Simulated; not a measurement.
# Te2I2Bi2, PBE: a self-consistent calculation at fixed positions

Program: an electronic-structure code (development build), plane waves with its own PAW datasets. The cell is strained, with displaced atoms. It was generated, and needn't be a real material.

## Input

Lengths are in Å, energies in eV and positions fractional. Keys for the starting density, mixing and convergence are left out.

```yaml
crystal:
  lattice:
    - [6.658668, 3.683438, 0.092162]
    - [-2.207867, 3.663193, 0.040599]
    - [4.473815, 0.10726, 6.73045]
  atoms:
    - { symbol: Te, position: [0.113527, 0.206504, 0.410795] }
    - { symbol: Te, position: [0.633112, 0.7418, 0.412816] }
    - { symbol: I, position: [0.32134, 0.323194, 0.712206] }
    - { symbol: I, position: [0.819156, 0.936861, 0.741689] }
    - { symbol: Bi, position: [0.98812, 0.955829, 0.965109] }
    - { symbol: Bi, position: [0.512849, 0.476835, 0.98417] }
kpoints:
  mp_grid: { grid: [3, 5, 3], shift: [0.0, 0.0, 0.0] }
magnetization:
  spin_polarized: false
scf:
  occupations: { method: fermi_dirac }
  lower_state_search: "off"
hamiltonian:
  pseudopotentials: { kind: paw }
  xc: pbe
basis:
  ecutwfc: 420
```

## Result

- Free energy: -53775.4378 eV per cell, -8962.5730 eV per atom (its zero depends on the PAW datasets)
- Energy extrapolated to zero smearing: -53775.3681 eV per cell
- Valence electrons: 96
- k-points at the start of the run: 23
- Spin: not polarised

Electrons near each atom are the smooth valence density's integral over a sphere (radii in Å: Te 1.40, I 1.40, Bi 1.40). The spheres may overlap, only waves up to 11 Å⁻¹ are summed, and the values aren't ionic charges.

| Atom | Electrons |
|---|---|
| Te 1 | 13.97 |
| Te 2 | 13.96 |
| I 3 | 15.00 |
| I 4 | 15.13 |
| Bi 5 | 12.77 |
| Bi 6 | 12.70 |

Long-wave Fourier components of the smooth valence density, as its integral over the cell times exp(-iG·r), in electrons:

| h k l | d, Å | Re | Im |
|---|---|---|---|
| 0 0 1 | 6.702 | -3.16 | 18.5 |
| 1 0 1 | 6.685 | -0.19 | 4.06 |
| 1 0 0 | 6.543 | 1.05 | 3.27 |
| 0 1 0 | 4.095 | 8.15 | -4.62 |
| 0 1 -1 | 4.049 | -7.53 | -2.62 |
| 1 0 2 | 3.895 | -5.97 | 5.98 |
| 1 0 -1 | 3.811 | 0.14 | 2.05 |
| 2 0 1 | 3.801 | -9.25 | 3.87 |
| 1 -1 1 | 3.786 | -0.45 | -1.81 |
| 1 1 0 | 3.667 | -0.88 | 7.09 |
| 0 0 2 | 3.351 | 4.94 | 17.8 |
| 2 0 2 | 3.343 | 52.2 | -15.5 |
| 1 -1 0 | 3.304 | 52.0 | 15.8 |
| 1 -1 2 | 3.290 | -3.25 | 8.55 |

This state isn't known to be the ground state.
